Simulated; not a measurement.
# Ga2SiMn3Ho3, a composed functional: a self-consistent calculation at fixed positions

Program: an electronic-structure code (development build), plane waves with its own PAW datasets. The cell is strained, with displaced atoms. It was generated, and needn't be a real material.

## Input

Lengths are in Å, energies in eV and positions fractional. Keys for the starting density, mixing and convergence are left out.

```yaml
crystal:
  lattice:
    - [3.38859, 5.878238, 0.002511]
    - [-3.412106, 5.891815, -0.053028]
    - [0.033904, -0.017805, 4.218924]
  atoms:
    - { symbol: Ga, position: [0.356935, 0.306962, 0.986382] }
    - { symbol: Ga, position: [0.684705, 0.667513, 0.955633] }
    - { symbol: Si, position: [0.004503, 0.011628, 0.470757] }
    - { symbol: Mn, position: [0.225994, 0.779317, 0.992143] }
    - { symbol: Mn, position: [0.722052, 0.017901, 0.026678] }
    - { symbol: Mn, position: [0.997988, 0.267341, 0.972064] }
    - { symbol: Ho, position: [0.568663, 0.438445, 0.489517] }
    - { symbol: Ho, position: [0.419832, 0.015441, 0.502559] }
    - { symbol: Ho, position: [0.983054, 0.56188, 0.486696] }
kpoints:
  mp_grid: { grid: [3, 3, 4], shift: [0.5, 0.0, 0.0] }
magnetization:
  spin_polarized: false
scf:
  occupations: { method: fermi_dirac, width: 0.0448 }
  lower_state_search: "off"
hamiltonian:
  pseudopotentials: { kind: paw }
  xc: { exchange: b88, correlation: lyp }
basis:
  ecutwfc: 420
```

## Result

- Free energy: -53959.4618 eV per cell, -5995.4958 eV per atom (its zero depends on the PAW datasets)
- Energy extrapolated to zero smearing: -53959.2153 eV per cell
- Valence electrons: 138
- k-points at the start of the run: 19
- Spin: not polarised

Electrons near each atom are the smooth valence density's integral over a sphere (radii in Å: Ga 1.40, Si 1.40, Mn 1.40, Ho 1.40). The spheres may overlap, only waves up to 11 Å⁻¹ are summed, and the values aren't ionic charges.

| Atom | Electrons |
|---|---|
| Ga 1 | 12.45 |
| Ga 2 | 12.40 |
| Si 3 | 3.31 |
| Mn 4 | 14.27 |
| Mn 5 | 14.49 |
| Mn 6 | 14.48 |
| Ho 7 | 19.05 |
| Ho 8 | 19.13 |
| Ho 9 | 19.11 |

Long-wave Fourier components of the smooth valence density, as its integral over the cell times exp(-iG·r), in electrons:

| h k l | d, Å | Re | Im |
|---|---|---|---|
| 0 1 0 | 5.898 | -8.20 | -4.45 |
| 1 1 0 | 5.885 | -14.9 | -3.04 |
| 1 0 0 | 5.878 | -10.3 | 2.39 |
| 0 0 1 | 4.218 | 6.32 | 1.98 |
| 0 1 -1 | 3.461 | 15.1 | 1.00 |
| 1 0 1 | 3.443 | 12.4 | 0.34 |
| 1 1 -1 | 3.442 | 4.51 | 4.98 |
| 1 1 1 | 3.415 | 15.9 | 1.18 |
| 1 0 -1 | 3.411 | 9.93 | 0.46 |
| 1 2 0 | 3.404 | -3.60 | 6.27 |
| 0 1 1 | 3.402 | 14.5 | -2.33 |
| 1 -1 0 | 3.400 | -9.81 | -11.9 |
| 2 1 0 | 3.393 | -8.44 | -7.86 |
| 0 2 0 | 2.949 | 12.4 | -0.96 |

This state isn't known to be the ground state.
